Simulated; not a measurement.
# NC3OH7, r2SCAN: a self-consistent calculation at fixed positions

Program: an electronic-structure code (development build), plane waves with its own PAW datasets. The system is an isolated atom, molecule or cluster in a periodic box.

## Input

Lengths are in Å, energies in eV and positions fractional. Keys for the starting density, mixing and convergence are left out.

```yaml
crystal:
  lattice:
    - [10.1025, 0.0, 0.0]
    - [0.0, 12.096968, 0.0]
    - [0.0, 0.0, 11.221698]
  atoms:
    - { symbol: "N", position: [0.549697891, 0.413418388, 0.479723938] }
    - { symbol: C, position: [0.559978529, 0.379706661, 0.60274689] }
    - { symbol: C, position: [0.45721408, 0.512850606, 0.499404959] }
    - { symbol: C, position: [0.486802699, 0.612335352, 0.43883619] }
    - { symbol: O, position: [0.613540895, 0.628134096, 0.381608339] }
    - { symbol: H, position: [0.504826928, 0.359676377, 0.43072808] }
    - { symbol: H, position: [0.633017737, 0.306476662, 0.601825535] }
    - { symbol: H, position: [0.602821619, 0.437392859, 0.669618757] }
    - { symbol: H, position: [0.464654016, 0.356079565, 0.634838542] }
    - { symbol: H, position: [0.366982263, 0.519860022, 0.537040383] }
    - { symbol: H, position: [0.42612585, 0.682054279, 0.44507994] }
    - { symbol: H, position: [0.601581234, 0.693523338, 0.330381243] }
kpoints:
  mp_grid: { grid: [1, 1, 1], shift: [0.0, 0.0, 0.0] }
magnetization:
  spin_polarized: false
scf:
  occupations: { method: fixed }
  lower_state_search: "off"
hamiltonian:
  pseudopotentials: { kind: paw }
  xc: r2scan
basis:
  ecutwfc: 500
```

## Result

- Free energy: -1817.8582 eV per cell, -151.4882 eV per atom (its zero depends on the PAW datasets)
- Valence electrons: 30
- k-points at the start of the run: 1
- Spin: not polarised

Electrons near each atom are the smooth valence density's integral over a sphere (radii in Å: N 1.02, C 1.06, O 0.95, H 0.66). The spheres may overlap, only waves up to 11 Å⁻¹ are summed, and the values aren't ionic charges.

| Atom | Electrons |
|---|---|
| N 1 | 5.47 |
| C 2 | 4.70 |
| C 3 | 4.52 |
| C 4 | 4.56 |
| O 5 | 5.90 |
| H 6 | 1.07 |
| H 7 | 0.82 |
| H 8 | 0.85 |
| H 9 | 0.93 |
| H 10 | 0.98 |
| H 11 | 0.94 |
| H 12 | 1.01 |

Long-wave Fourier components of the smooth valence density, as its integral over the cell times exp(-iG·r), in electrons:

| h k l | d, Å | Re | Im |
|---|---|---|---|
| 0 1 0 | 12.097 | -22.2 | 0.96 |
| 0 0 1 | 11.222 | -24.7 | -2.92 |
| 1 0 0 | 10.102 | -25.5 | 6.09 |
| 0 1 1 | 8.227 | 25.5 | 1.41 |
| 0 1 -1 | 8.227 | 11.6 | -2.31 |
| 1 1 0 | 7.754 | 18.9 | -4.06 |
| 1 -1 0 | 7.754 | 19.0 | -3.48 |
| 1 0 1 | 7.508 | 22.8 | -1.93 |
| 1 0 -1 | 7.508 | 19.6 | -6.30 |
| 1 1 1 | 6.379 | -23.1 | 3.96 |
| 1 1 -1 | 6.379 | -9.88 | 1.01 |
| 1 -1 1 | 6.379 | -11.2 | -1.79 |
| 1 -1 -1 | 6.379 | -20.1 | 6.72 |
| 0 2 0 | 6.048 | 5.60 | -0.64 |

This state isn't known to be the ground state.
